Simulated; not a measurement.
# Cr2K2P4S14, a composed functional: a self-consistent calculation at fixed positions

Program: an electronic-structure code (development build), plane waves with its own PAW datasets. The cell is disordered. It was generated, and needn't be a real material.

## Input

Lengths are in Å, energies in eV and positions fractional. Keys for the starting density, mixing and convergence are left out.

```yaml
crystal:
  lattice:
    - [7.664306, 0.692897, -0.84778]
    - [-0.560964, 8.066094, 0.031408]
    - [-0.136879, -0.432545, 8.264642]
  atoms:
    - { symbol: Cr, position: [0.546209, 0.468077, 0.87899] }
    - { symbol: Cr, position: [0.676288, 0.886305, 0.929993] }
    - { symbol: K, position: [0.57385, 0.255362, 0.498538] }
    - { symbol: K, position: [0.15475, 0.085463, 0.668877] }
    - { symbol: P, position: [0.215642, 0.754426, 0.171358] }
    - { symbol: P, position: [0.896628, 0.591071, 0.97923] }
    - { symbol: P, position: [0.071963, 0.694686, 0.743002] }
    - { symbol: P, position: [0.758183, 0.628222, 0.579093] }
    - { symbol: S, position: [0.183478, 0.430397, 0.906809] }
    - { symbol: S, position: [0.960976, 0.383054, 0.449699] }
    - { symbol: S, position: [0.251088, 0.536587, 0.489315] }
    - { symbol: S, position: [0.822033, 0.223206, 0.859468] }
    - { symbol: S, position: [0.732832, 0.441102, 0.196687] }
    - { symbol: S, position: [0.235009, 0.070862, 0.28288] }
    - { symbol: S, position: [0.89037, 0.061873, 0.31502] }
    - { symbol: S, position: [0.502142, 0.623152, 0.330628] }
    - { symbol: S, position: [0.954228, 0.687455, 0.339233] }
    - { symbol: S, position: [0.42454, 0.139086, 0.047816] }
    - { symbol: S, position: [0.404026, 0.748905, 0.703889] }
    - { symbol: S, position: [0.029399, 0.301111, 0.13661] }
    - { symbol: S, position: [0.02566, 0.990503, 0.01734] }
    - { symbol: S, position: [0.579331, 0.920964, 0.253024] }
kpoints:
  mp_grid: { grid: [3, 3, 3], shift: [0.0, 0.0, 0.0] }
magnetization:
  spin_polarized: false
scf:
  occupations: { method: fermi_dirac }
  lower_state_search: "off"
hamiltonian:
  pseudopotentials: { kind: paw }
  xc: { exchange: { rpbe: 0.49, b88: 0.51 }, correlation: lyp }
basis:
  ecutwfc: 420
```

## Result

- Free energy: -25569.0604 eV per cell, -1162.2300 eV per atom (its zero depends on the PAW datasets)
- Energy extrapolated to zero smearing: -25568.6171 eV per cell
- Valence electrons: 150
- k-points at the start of the run: 14
- Spin: not polarised

Electrons near each atom are the smooth valence density's integral over a sphere (radii in Å: Cr 1.40, K 1.40, P 1.39, S 1.32). The spheres may overlap, only waves up to 11 Å⁻¹ are summed, and the values aren't ionic charges.

| Atom | Electrons |
|---|---|
| Cr 1 | 12.62 |
| Cr 2 | 12.59 |
| K 3 | 7.84 |
| K 4 | 7.83 |
| P 5 | 3.91 |
| P 6 | 4.04 |
| P 7 | 4.01 |
| P 8 | 3.98 |
| S 9 | 5.06 |
| S 10 | 5.07 |
| S 11 | 5.04 |
| S 12 | 5.05 |
| S 13 | 5.06 |
| S 14 | 5.06 |
| S 15 | 4.99 |
| S 16 | 5.06 |
| S 17 | 4.99 |
| S 18 | 4.98 |
| S 19 | 5.07 |
| S 20 | 5.01 |
| S 21 | 5.05 |
| S 22 | 5.00 |

Long-wave Fourier components of the smooth valence density, as its integral over the cell times exp(-iG·r), in electrons:

| h k l | d, Å | Re | Im |
|---|---|---|---|
| 0 0 1 | 8.198 | 14.5 | -1.03 |
| 0 1 0 | 8.076 | -6.62 | -0.94 |
| 1 0 0 | 7.675 | -2.50 | 9.28 |
| 1 0 -1 | 6.005 | -5.43 | 17.9 |
| 0 1 -1 | 5.887 | 8.14 | 8.50 |
| 0 1 1 | 5.628 | 4.19 | -4.02 |
| 1 1 0 | 5.603 | 3.38 | -6.69 |
| 1 -1 0 | 5.524 | 7.50 | 2.10 |
| 1 0 1 | 5.272 | -3.48 | 2.40 |
| 1 1 -1 | 4.923 | -2.15 | -4.46 |
| 1 -1 -1 | 4.720 | 10.5 | -1.50 |
| 1 -1 1 | 4.454 | 6.42 | 15.2 |
| 1 1 1 | 4.377 | -8.01 | 7.66 |
| 0 0 2 | 4.099 | 4.69 | 20.0 |

This state isn't known to be the ground state.
